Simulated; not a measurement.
# F4Cl4Sn4, PBE: a self-consistent calculation at fixed positions

Program: an electronic-structure code (development build), plane waves with its own PAW datasets. The cell is strained, with displaced atoms. It was generated, and needn't be a real material.

## Input

Lengths are in Å, energies in eV and positions fractional. Keys for the starting density, mixing and convergence are left out.

```yaml
crystal:
  lattice:
    - [6.281909, -0.029594, 0.138235]
    - [-0.021087, 4.056665, 0.003471]
    - [0.228722, 0.00806, 10.185561]
  atoms:
    - { symbol: F, position: [0.402158, 0.24261, 0.516099] }
    - { symbol: F, position: [0.097683, 0.76467, 0.023916] }
    - { symbol: F, position: [0.899031, 0.233163, 0.981644] }
    - { symbol: F, position: [0.593383, 0.764122, 0.478924] }
    - { symbol: Cl, position: [0.388715, 0.246366, 0.861757] }
    - { symbol: Cl, position: [0.108172, 0.756652, 0.366678] }
    - { symbol: Cl, position: [0.896325, 0.25241, 0.637705] }
    - { symbol: Cl, position: [0.601557, 0.759633, 0.137548] }
    - { symbol: Sn, position: [0.204115, 0.240256, 0.089755] }
    - { symbol: Sn, position: [0.287524, 0.744649, 0.590649] }
    - { symbol: Sn, position: [0.709349, 0.246057, 0.414326] }
    - { symbol: Sn, position: [0.781852, 0.741669, 0.914248] }
kpoints:
  mp_grid: { grid: [3, 5, 2], shift: [0.0, 0.5, 0.0] }
magnetization:
  spin_polarized: false
scf:
  occupations: { method: fermi_dirac }
  lower_state_search: "off"
hamiltonian:
  pseudopotentials: { kind: paw }
  xc: pbe
basis:
  ecutwfc: 420
```

## Result

- Free energy: -31656.2282 eV per cell, -2638.0190 eV per atom (its zero depends on the PAW datasets)
- Energy extrapolated to zero smearing: -31656.2282 eV per cell
- Valence electrons: 112
- k-points at the start of the run: 16
- Spin: not polarised

Electrons near each atom are the smooth valence density's integral over a sphere (radii in Å: F 0.96, Cl 1.28, Sn 1.40). The spheres may overlap, only waves up to 11 Å⁻¹ are summed, and the values aren't ionic charges.

| Atom | Electrons |
|---|---|
| F 1 | 6.75 |
| F 2 | 6.73 |
| F 3 | 6.73 |
| F 4 | 6.75 |
| Cl 5 | 6.21 |
| Cl 6 | 6.21 |
| Cl 7 | 6.20 |
| Cl 8 | 6.22 |
| Sn 9 | 12.06 |
| Sn 10 | 12.04 |
| Sn 11 | 12.08 |
| Sn 12 | 12.03 |

Long-wave Fourier components of the smooth valence density, as its integral over the cell times exp(-iG·r), in electrons:

| h k l | d, Å | Re | Im |
|---|---|---|---|
| 0 0 1 | 10.178 | -0.13 | -0.25 |
| 1 0 0 | 6.277 | -0.13 | -0.28 |
| 1 0 1 | 5.452 | 18.6 | 0.25 |
| 1 0 -1 | 5.240 | 18.6 | 0.72 |
| 0 0 2 | 5.089 | 41.3 | -0.54 |
| 0 1 0 | 4.056 | 2.53 | -0.02 |
| 1 0 2 | 4.042 | -26.0 | -0.53 |
| 1 0 -2 | 3.870 | 25.5 | 2.33 |
| 0 1 1 | 3.771 | -2.69 | -0.99 |
| 0 1 -1 | 3.766 | 4.01 | 1.45 |
| 1 -1 0 | 3.423 | -0.07 | 0.47 |
| 0 0 3 | 3.393 | -0.27 | -1.45 |
| 1 1 0 | 3.392 | 0.41 | -1.16 |
| 1 -1 1 | 3.266 | 23.2 | -0.56 |

This state isn't known to be the ground state.
